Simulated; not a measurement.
# Ba5K, a composed functional: a self-consistent calculation at fixed positions

Program: an electronic-structure code (development build), plane waves with its own PAW datasets. The cell is a known structure type with other elements put in, then strained and with its atoms displaced. It was generated, and needn't be a real material.

## Input

Lengths are in Å, energies in eV and positions fractional. Keys for the starting density, mixing and convergence are left out.

```yaml
crystal:
  lattice:
    - [6.82831, 0.032612, -0.088538]
    - [-3.385912, 5.67704, -0.138309]
    - [-0.074249, -0.176798, 5.54683]
  atoms:
    - { symbol: Ba, position: [0.343217, 0.673018, 0.994785] }
    - { symbol: Ba, position: [0.67211, 0.323043, 0.000635] }
    - { symbol: Ba, position: [0.491923, 0.993389, 0.505942] }
    - { symbol: Ba, position: [0.501444, 0.493062, 0.487307] }
    - { symbol: Ba, position: [0.990744, 0.494331, 0.511978] }
    - { symbol: K, position: [0.993817, 0.990126, 0.001808] }
kpoints:
  mp_grid: { grid: [3, 3, 3], shift: [0.5, 0.5, 0.5] }
magnetization:
  spin_polarized: false
scf:
  occupations: { method: fermi_dirac }
  lower_state_search: "off"
hamiltonian:
  pseudopotentials: { kind: paw }
  xc: { exchange: { rpbe: 0.81, pbe: 0.19 }, correlation: lda }
basis:
  ecutwfc: 420
```

## Result

- Free energy: -31660.3950 eV per cell, -5276.7325 eV per atom (its zero depends on the PAW datasets)
- Energy extrapolated to zero smearing: -31660.2348 eV per cell
- Valence electrons: 59
- k-points at the start of the run: 14
- Spin: not polarised

Electrons near each atom are the smooth valence density's integral over a sphere (radii in Å: Ba 1.40, K 1.40). The spheres may overlap, only waves up to 11 Å⁻¹ are summed, and the values aren't ionic charges.

| Atom | Electrons |
|---|---|
| Ba 1 | 7.64 |
| Ba 2 | 7.65 |
| Ba 3 | 7.70 |
| Ba 4 | 7.65 |
| Ba 5 | 7.66 |
| K 6 | 7.90 |

Long-wave Fourier components of the smooth valence density, as its integral over the cell times exp(-iG·r), in electrons:

| h k l | d, Å | Re | Im |
|---|---|---|---|
| 1 0 0 | 5.874 | -7.36 | 0.78 |
| 1 -1 0 | 5.831 | -7.63 | -0.32 |
| 0 1 0 | 5.684 | -6.30 | 0.10 |
| 0 0 1 | 5.537 | 0.26 | 0.36 |
| 1 0 -1 | 4.145 | 6.05 | -0.06 |
| 0 1 -1 | 4.099 | 6.94 | 0.45 |
| 1 -1 1 | 4.036 | 5.78 | -0.53 |
| 1 -1 -1 | 3.994 | 6.14 | 1.77 |
| 1 0 1 | 3.923 | 6.27 | 0.84 |
| 0 1 1 | 3.846 | 6.43 | 0.59 |
| 2 -1 0 | 3.413 | 10.0 | -0.65 |
| 1 1 0 | 3.325 | 9.78 | -0.35 |
| 1 -2 0 | 3.301 | 9.68 | -0.57 |
| 1 1 -1 | 2.941 | 14.4 | 1.35 |

This state isn't known to be the ground state.
